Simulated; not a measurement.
# La2OsO4, PBE with spin-orbit coupling: a self-consistent calculation at fixed positions

Program: an electronic-structure code (development build), plane waves with its own PAW datasets. The cell is a known structure type with other elements put in, at an estimated volume. It was generated, and needn't be a real material.

## Input

Lengths are in Å, energies in eV and positions fractional. Keys for the starting density, mixing and convergence are left out.

```yaml
crystal:
  lattice:
    - [0.0, 3.864993, 0.0]
    - [3.864993, 0.0, 0.0]
    - [1.932496, 1.932496, -6.316451]
  atoms:
    - { symbol: La, position: [0.3614, 0.3614, 0.2772] }
    - { symbol: La, position: [0.6386, 0.6386, 0.7228] }
    - { symbol: Os, position: [0.0, 0.0, 0.0], spin: 2, spin_axis: [0.28079, 0.28079, -0.91778] }
    - { symbol: O, position: [0.5, 0.0, 0.0] }
    - { symbol: O, position: [0.0, 0.5, 0.0] }
    - { symbol: O, position: [0.177, 0.177, 0.646] }
    - { symbol: O, position: [0.823, 0.823, 0.354] }
kpoints:
  mp_grid: { grid: [5, 5, 3], shift: [0.0, 0.0, 0.5] }
magnetization:
  noncollinear: true
  spin_orbit: true
scf:
  occupations: { method: fermi_dirac }
hamiltonian:
  pseudopotentials: { kind: paw_fr }
  xc: pbe
basis:
  ecutwfc: 420
```

## Result

- Free energy: -26199.2118 eV per cell, -3742.7445 eV per atom (its zero depends on the PAW datasets)
- Energy extrapolated to zero smearing: -26199.1866 eV per cell
- Valence electrons: 62
- k-points at the start of the run: 24
- Spin: spinor wavefunctions, with every site's spin moment under 0.01 μB

Electrons near each atom are the smooth valence density's integral over a sphere (radii in Å: La 1.40, Os 1.40, O 0.95). The spheres may overlap, only waves up to 11 Å⁻¹ are summed, and the values aren't ionic charges.

| Atom | Electrons |
|---|---|
| La 1 | 8.30 |
| La 2 | 8.30 |
| Os 3 | 15.72 |
| O 4 | 5.89 |
| O 5 | 5.89 |
| O 6 | 5.62 |
| O 7 | 5.62 |

Long-wave Fourier components of the smooth valence density, as its integral over the cell times exp(-iG·r), in electrons:

| h k l | d, Å | Re | Im |
|---|---|---|---|
| 0 0 1 | 6.316 | 15.4 | 0.00 |
| 0 1 0 | 3.696 | 8.18 | 0.00 |
| 1 0 0 | 3.696 | 8.18 | 0.00 |
| 0 1 1 | 3.696 | 8.18 | 0.00 |
| 1 0 1 | 3.696 | 8.18 | 0.00 |
| 0 0 2 | 3.158 | 8.00 | 0.00 |
| 0 1 -1 | 2.847 | 6.44 | 0.00 |
| 1 0 -1 | 2.847 | 6.44 | 0.00 |
| 0 1 2 | 2.847 | 6.44 | 0.00 |
| 1 0 2 | 2.847 | 6.44 | 0.00 |
| 1 -1 0 | 2.733 | 15.1 | 0.00 |
| 1 1 1 | 2.733 | 15.1 | 0.00 |
| 1 1 0 | 2.508 | -6.20 | 0.00 |
| 1 -1 1 | 2.508 | -6.20 | 0.00 |

This state isn't known to be the ground state.
